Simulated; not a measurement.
# BaTiO3, a composed functional: a self-consistent calculation at fixed positions

Program: an electronic-structure code (development build), plane waves with its own PAW datasets. The cell matches entry 9014273 of the Crystallography Open Database, at 1.005 times its volume per atom.

## Input

Lengths are in Å, energies in eV and positions fractional. Keys for the starting density, mixing and convergence are left out.

```yaml
crystal:
  lattice:
    - [3.99229706, 0.0, 0.0]
    - [0.0, 3.99229706, 0.0]
    - [0.0, 0.0, 4.03236025]
  atoms:
    - { symbol: Ba, position: [0.0, 0.0, 0.0] }
    - { symbol: Ti, position: [0.5, 0.5, 0.265], spin: 1.0 }
    - { symbol: O, position: [0.5, 0.5, 0.977] }
    - { symbol: O, position: [0.5, 0.0, 0.236] }
    - { symbol: O, position: [0.0, 0.5, 0.236] }
kpoints:
  mp_grid: { grid: [3, 3, 3], shift: [0, 0, 0] }
magnetization:
  spin_polarized: true
scf:
  occupations: { method: fermi_dirac }
hamiltonian:
  pseudopotentials: { kind: paw }
  xc:
    exchange: hjs_pbesol
    correlation: pbesol
    exx: { coeff: 0.195, omega: 0.197 }
basis:
  ecutwfc: 420
```

## Result

The hybrid ran on the mesh above. Its free energy and density were then corrected to a 5×5×5 mesh, by adding the change that a PBEsol run showed between the two meshes.

- Free energy: -10042.5370 eV per cell, -2008.5074 eV per atom (its zero depends on the PAW datasets)
- Valence electrons: 40
- k-points at the start of the run: 6
- Spin: collinear, with every site's spin moment under 0.01 μB

Electrons near each atom are the smooth valence density's integral over a sphere (radii in Å: Ba 1.40, Ti 1.40, O 0.95). The spheres may overlap, only waves up to 11 Å⁻¹ are summed, and the values aren't ionic charges.

| Atom | Electrons |
|---|---|
| Ba 1 | 7.96 |
| Ti 2 | 15.43 |
| O 3 | 7.34 |
| O 4 | 5.90 |
| O 5 | 5.90 |

Long-wave Fourier components of the smooth valence density, as its integral over the cell times exp(-iG·r), in electrons:

| h k l | d, Å | Re | Im |
|---|---|---|---|
| 0 0 1 | 4.032 | 10.5 | -18.6 |
| 0 1 0 | 3.992 | -8.48 | 0.00 |
| 1 0 0 | 3.992 | -8.48 | 0.00 |
| 0 1 1 | 2.837 | -0.38 | 6.50 |
| 0 1 -1 | 2.837 | -0.38 | -6.50 |
| 1 0 1 | 2.837 | -0.38 | 6.50 |
| 1 0 -1 | 2.837 | -0.38 | -6.50 |
| 1 1 0 | 2.823 | 5.63 | 0.00 |
| 1 -1 0 | 2.823 | 5.63 | 0.00 |
| 1 1 1 | 2.313 | 4.18 | 2.04 |
| 1 1 -1 | 2.313 | 4.18 | -2.04 |
| 1 -1 1 | 2.313 | 4.18 | 2.04 |
| 1 -1 -1 | 2.313 | 4.18 | -2.04 |
| 0 0 2 | 2.016 | -6.86 | 0.92 |

This state isn't known to be the ground state.
